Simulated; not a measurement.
# Te2Ga4Se3S, a composed functional: a self-consistent calculation at fixed positions

Program: an electronic-structure code (development build), plane waves with its own PAW datasets. The cell is a crystal's, with a point defect. It was generated, and needn't be a real material.

## Input

Lengths are in Å, energies in eV and positions fractional. Keys for the starting density, mixing and convergence are left out.

```yaml
crystal:
  lattice:
    - [0.062833, 6.904726, -0.043031]
    - [7.278899, 0.062833, -0.149511]
    - [3.781233, 3.515544, -5.374919]
  atoms:
    - { symbol: Te, position: [0.044303, 0.053654, 0.939989] }
    - { symbol: Te, position: [0.769886, 0.259632, 0.459662] }
    - { symbol: Ga, position: [0.615522, 0.396805, 0.192758] }
    - { symbol: Ga, position: [0.173759, 0.489532, 0.677354] }
    - { symbol: Ga, position: [0.17219, 0.402164, 0.203494] }
    - { symbol: Ga, position: [0.151648, 0.868622, 0.673155] }
    - { symbol: Se, position: [0.952054, 0.662084, 0.660328] }
    - { symbol: S, position: [0.41043, 0.606752, 0.170054] }
    - { symbol: Se, position: [0.382899, 0.652541, 0.675285] }
    - { symbol: Se, position: [0.419791, 0.208416, 0.148728] }
kpoints:
  mp_grid: { grid: [3, 3, 4], shift: [0.0, 0.0, 0.0] }
magnetization:
  spin_polarized: false
scf:
  occupations: { method: fermi_dirac }
  lower_state_search: "off"
hamiltonian:
  pseudopotentials: { kind: paw }
  xc: { exchange: slater, correlation: vwn5 }
basis:
  ecutwfc: 420
```

## Result

- Free energy: -45502.3394 eV per cell, -4550.2339 eV per atom (its zero depends on the PAW datasets)
- Energy extrapolated to zero smearing: -45502.3392 eV per cell
- Valence electrons: 138
- k-points at the start of the run: 19
- Spin: not polarised

Electrons near each atom are the smooth valence density's integral over a sphere (radii in Å: Te 1.40, Ga 1.40, Se 1.40, S 1.32). The spheres may overlap, only waves up to 11 Å⁻¹ are summed, and the values aren't ionic charges.

| Atom | Electrons |
|---|---|
| Te 1 | 14.09 |
| Te 2 | 14.29 |
| Ga 3 | 12.65 |
| Ga 4 | 13.56 |
| Ga 5 | 12.72 |
| Ga 6 | 12.47 |
| Se 7 | 15.64 |
| S 8 | 5.64 |
| Se 9 | 15.74 |
| Se 10 | 15.29 |

Long-wave Fourier components of the smooth valence density, as its integral over the cell times exp(-iG·r), in electrons:

| h k l | d, Å | Re | Im |
|---|---|---|---|
| 0 1 1 | 6.107 | -34.4 | -11.7 |
| 0 1 0 | 5.876 | -25.9 | -10.9 |
| 1 0 1 | 5.808 | 8.46 | 22.4 |
| 1 0 0 | 5.746 | 9.86 | -27.0 |
| 0 0 1 | 5.275 | -6.67 | 9.24 |
| 1 1 1 | 5.051 | -6.55 | 6.53 |
| 1 -1 0 | 4.964 | -3.47 | -7.70 |
| 1 1 2 | 3.718 | 37.5 | -8.81 |
| 1 -1 -1 | 3.651 | 35.8 | 4.17 |
| 0 2 1 | 3.637 | 37.8 | 6.82 |
| 1 1 0 | 3.582 | 22.7 | 16.2 |
| 1 -1 1 | 3.580 | 21.9 | -13.6 |
| 2 0 1 | 3.452 | 15.5 | -2.06 |
| 0 1 2 | 3.219 | 40.4 | 14.1 |

This state isn't known to be the ground state.
